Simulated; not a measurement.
# Ba4Pd2O6, PBE: a self-consistent calculation at fixed positions

Program: an electronic-structure code (development build), plane waves with its own PAW datasets. The cell is strained, with displaced atoms. It was generated, and needn't be a real material.

## Input

Lengths are in Å, energies in eV and positions fractional. Keys for the starting density, mixing and convergence are left out.

```yaml
crystal:
  lattice:
    - [-0.040152, -0.002989, 7.832714]
    - [-0.091834, -4.145182, 0.001589]
    - [6.77141, 2.221919, 1.922491]
  atoms:
    - { symbol: Ba, position: [0.314804, 0.358781, 0.747814] }
    - { symbol: Ba, position: [0.828092, 0.3927, 0.722382] }
    - { symbol: Ba, position: [0.193353, 0.66742, 0.258981] }
    - { symbol: Ba, position: [0.673468, 0.615883, 0.300586] }
    - { symbol: Pd, position: [0.989684, 0.0364, 0.996856] }
    - { symbol: Pd, position: [0.501037, 0.014626, 0.000586] }
    - { symbol: O, position: [0.00572, 0.496371, 0.000662] }
    - { symbol: O, position: [0.471198, 0.483944, 0.005299] }
    - { symbol: O, position: [0.427518, 0.144014, 0.285636] }
    - { symbol: O, position: [0.916354, 0.159172, 0.323212] }
    - { symbol: O, position: [0.054791, 0.851861, 0.69084] }
    - { symbol: O, position: [0.58664, 0.857192, 0.665402] }
kpoints:
  mp_grid: { grid: [3, 5, 3], shift: [0.5, 0.5, 0.0] }
magnetization:
  spin_polarized: false
scf:
  occupations: { method: fermi_dirac, width: 0.1409 }
  lower_state_search: "off"
hamiltonian:
  pseudopotentials: { kind: paw }
  xc: pbe
basis:
  ecutwfc: 420
```

## Result

- Free energy: -41155.7925 eV per cell, -3429.6494 eV per atom (its zero depends on the PAW datasets)
- Energy extrapolated to zero smearing: -41155.7302 eV per cell
- Valence electrons: 112
- k-points at the start of the run: 23
- Spin: not polarised

Electrons near each atom are the smooth valence density's integral over a sphere (radii in Å: Ba 1.40, Pd 1.40, O 0.95). The spheres may overlap, only waves up to 11 Å⁻¹ are summed, and the values aren't ionic charges.

| Atom | Electrons |
|---|---|
| Ba 1 | 7.45 |
| Ba 2 | 7.42 |
| Ba 3 | 7.47 |
| Ba 4 | 7.43 |
| Pd 5 | 17.50 |
| Pd 6 | 17.58 |
| O 7 | 5.70 |
| O 8 | 5.71 |
| O 9 | 5.63 |
| O 10 | 5.54 |
| O 11 | 5.57 |
| O 12 | 5.56 |

Long-wave Fourier components of the smooth valence density, as its integral over the cell times exp(-iG·r), in electrons:

| h k l | d, Å | Re | Im |
|---|---|---|---|
| 1 0 0 | 7.541 | 0.09 | 0.69 |
| 0 0 1 | 6.730 | 30.8 | -0.12 |
| 1 0 1 | 5.871 | -1.15 | -1.26 |
| 1 0 -1 | 4.458 | 0.77 | -6.44 |
| 0 1 -1 | 4.009 | 14.4 | -5.97 |
| 0 1 0 | 3.910 | 15.4 | -4.50 |
| 2 0 0 | 3.771 | 35.8 | 4.07 |
| 2 0 1 | 3.750 | 33.8 | 5.04 |
| 1 -1 1 | 3.644 | -1.48 | 4.74 |
| 1 1 0 | 3.608 | -0.34 | 0.16 |
| 1 1 -1 | 3.444 | 0.88 | 5.45 |
| 1 0 2 | 3.438 | -0.62 | 2.86 |
| 0 0 2 | 3.365 | 5.55 | -0.08 |
| 1 -1 0 | 3.350 | -0.55 | 2.24 |

This state isn't known to be the ground state.
